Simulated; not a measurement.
# Np2As2, r2SCAN +U: a self-consistent calculation at fixed positions

Program: an electronic-structure code (development build), plane waves with its own PAW datasets. The cell is a known structure type with other elements put in, at an estimated volume. It was generated, and needn't be a real material.

## Input

Lengths are in Å, energies in eV and positions fractional. Keys for the starting density, mixing and convergence are left out.

```yaml
crystal:
  lattice:
    - [6.03914918, 3.01957459, 3.01957459]
    - [3.01957459, 6.03914918, 3.01957459]
    - [3.01957459, 3.01957459, 6.03914918]
  symmetry: { detect: false, time_reversal: true }
  atoms:
    - { symbol: Np, position: [0.0, 0.0, 0.0], spin: 4.0 }
    - { symbol: Np, position: [0.5, 0.5, 0.5], spin: 4.0 }
    - { symbol: As, position: [0.25, 0.25, 0.25] }
    - { symbol: As, position: [0.75, 0.75, 0.75] }
kpoints:
  mp_grid: { grid: [5, 5, 5], shift: [0.5, 0.5, 0.5] }
magnetization:
  spin_polarized: true
scf:
  occupations: { method: fermi_dirac, width: 0.0212 }
hamiltonian:
  pseudopotentials: { kind: paw }
  xc: r2scan
  hubbard:
    projectors: all-electron-ortho-atomic
    sites: [{ species: Np, l: f, u_eff: 2.87 }]
basis:
  ecutwfc: 500
```

## Result

- Free energy: -38878.3648 eV per cell, -9719.5912 eV per atom (its zero depends on the PAW datasets)
- Energy extrapolated to zero smearing: -38878.3644 eV per cell
- Valence electrons: 60
- k-points at the start of the run: 63
- Spin: collinear
- Total spin moment of the cell: about 8.0 μB

Electrons near each atom are the smooth valence density's integral over a sphere (radii in Å: Np 1.40, As 1.40). The spheres may overlap, only waves up to 11 Å⁻¹ are summed, and the values aren't ionic charges. The spin moments are the program's own, from other spheres that don't overlap.

| Atom | Electrons | Spin moment, μB |
|---|---|---|
| Np 1 | 11.99 | 3.79 |
| Np 2 | 11.99 | 3.79 |
| As 3 | 14.29 | -0.13 |
| As 4 | 14.29 | -0.13 |

Long-wave Fourier components of the smooth valence density, as the integral over the cell of the density times exp(-iG·r), in electrons:

| h k l | d, Å | Re | Im |
|---|---|---|---|
| 0 1 1 | 3.487 | -6.48 | 0.00 |
| 1 0 1 | 3.487 | -6.48 | 0.00 |
| 1 1 0 | 3.487 | -6.48 | 0.00 |
| 2 2 2 | 3.487 | -6.51 | 0.00 |
| 1 1 2 | 3.020 | 33.6 | 0.00 |
| 1 2 1 | 3.020 | 33.6 | 0.00 |
| 2 1 1 | 3.020 | 33.6 | 0.00 |
| 0 1 -1 | 2.135 | 22.2 | 0.00 |
| 1 0 -1 | 2.135 | 22.2 | 0.00 |
| 1 -1 0 | 2.135 | 22.2 | 0.00 |
| 2 3 3 | 2.135 | 22.3 | 0.00 |
| 3 2 3 | 2.135 | 22.3 | 0.00 |
| 3 3 2 | 2.135 | 22.3 | 0.00 |
| 1 2 3 | 1.821 | -8.21 | 0.00 |

This state isn't known to be the ground state. An open f shell has many self-consistent states, and a run often ends in a higher one.
